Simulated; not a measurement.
# CoO3Ca2, r2SCAN +U: a self-consistent calculation at fixed positions

Program: an electronic-structure code (development build), plane waves with its own PAW datasets. The cell is strained, with displaced atoms. It was generated, and needn't be a real material.

## Input

Lengths are in Å, energies in eV and positions fractional. Keys for the starting density, mixing and convergence are left out.

```yaml
crystal:
  lattice:
    - [2.309313, 2.262183, -0.049883]
    - [2.319371, -2.27285, -0.027453]
    - [1.641923, 0.049434, -10.551841]
  atoms:
    - { symbol: Co, position: [0.741668, 0.650001, 0.498081] }
    - { symbol: O, position: [0.117651, 0.18344, 0.513261] }
    - { symbol: O, position: [0.842264, 0.80148, 0.336193] }
    - { symbol: Ca, position: [0.306116, 0.355625, 0.276898] }
    - { symbol: Ca, position: [0.174125, 0.19906, 0.733009] }
    - { symbol: O, position: [0.753675, 0.703494, 0.672132] }
kpoints:
  mp_grid: { grid: [6, 6, 2], shift: [0.0, 0.0, 0.0] }
magnetization:
  spin_polarized: true
scf:
  occupations: { method: fermi_dirac }
hamiltonian:
  pseudopotentials: { kind: paw }
  xc: r2scan
  hubbard:
    projectors: all-electron-ortho-atomic
    sites: [{ species: Co, l: d, u: 3.74, j: 0.72 }]
basis:
  ecutwfc: 500
```

## Result

- Free energy: -10483.2336 eV per cell, -1747.2056 eV per atom (its zero depends on the PAW datasets)
- Energy extrapolated to zero smearing: -10483.2058 eV per cell
- Valence electrons: 55
- k-points at the start of the run: 40
- Spin: collinear
- Total spin moment of the cell: about 2.6 μB

Electrons near each atom are the smooth valence density's integral over a sphere (radii in Å: Co 1.39, O 0.95, Ca 1.40). The spheres may overlap, only waves up to 11 Å⁻¹ are summed, and the values aren't ionic charges. The spin moments are the program's own, from other spheres that don't overlap.

| Atom | Electrons | Spin moment, μB |
|---|---|---|
| Co 1 | 17.23 | 2.17 |
| O 2 | 5.66 | 0.01 |
| O 3 | 5.82 | 0.01 |
| Ca 4 | 8.63 | 0.01 |
| Ca 5 | 8.63 | 0.00 |
| O 6 | 5.73 | -0.03 |

Eigenvalues of the Hubbard occupation matrices (spin up; spin down):

- Co 1 3d: 0.86 0.98 0.99 0.99 1.00; 0.07 0.10 0.22 0.98 0.99

Long-wave Fourier components of the smooth valence density, as its integral over the cell times exp(-iG·r), in electrons:

| h k l | d, Å | Re | Im |
|---|---|---|---|
| 0 0 1 | 10.523 | -30.9 | 0.56 |
| 0 0 2 | 5.261 | -0.32 | 0.64 |
| 0 0 3 | 3.507 | -2.72 | -0.61 |
| 0 1 0 | 3.226 | -7.29 | 4.80 |
| 1 0 0 | 3.206 | 6.24 | 7.54 |
| 0 1 1 | 3.187 | 7.21 | -5.87 |
| 1 0 1 | 3.182 | -4.77 | -9.48 |
| 0 1 -1 | 2.991 | 4.43 | -11.7 |
| 1 0 -1 | 2.964 | -3.38 | -14.5 |
| 1 0 2 | 2.907 | 1.00 | 14.9 |
| 0 1 2 | 2.900 | -4.62 | 10.9 |
| 0 0 4 | 2.631 | 20.4 | -1.45 |
| 0 1 -2 | 2.621 | -2.99 | 9.56 |
| 1 0 -2 | 2.596 | 0.38 | 13.2 |

This state isn't known to be the ground state.
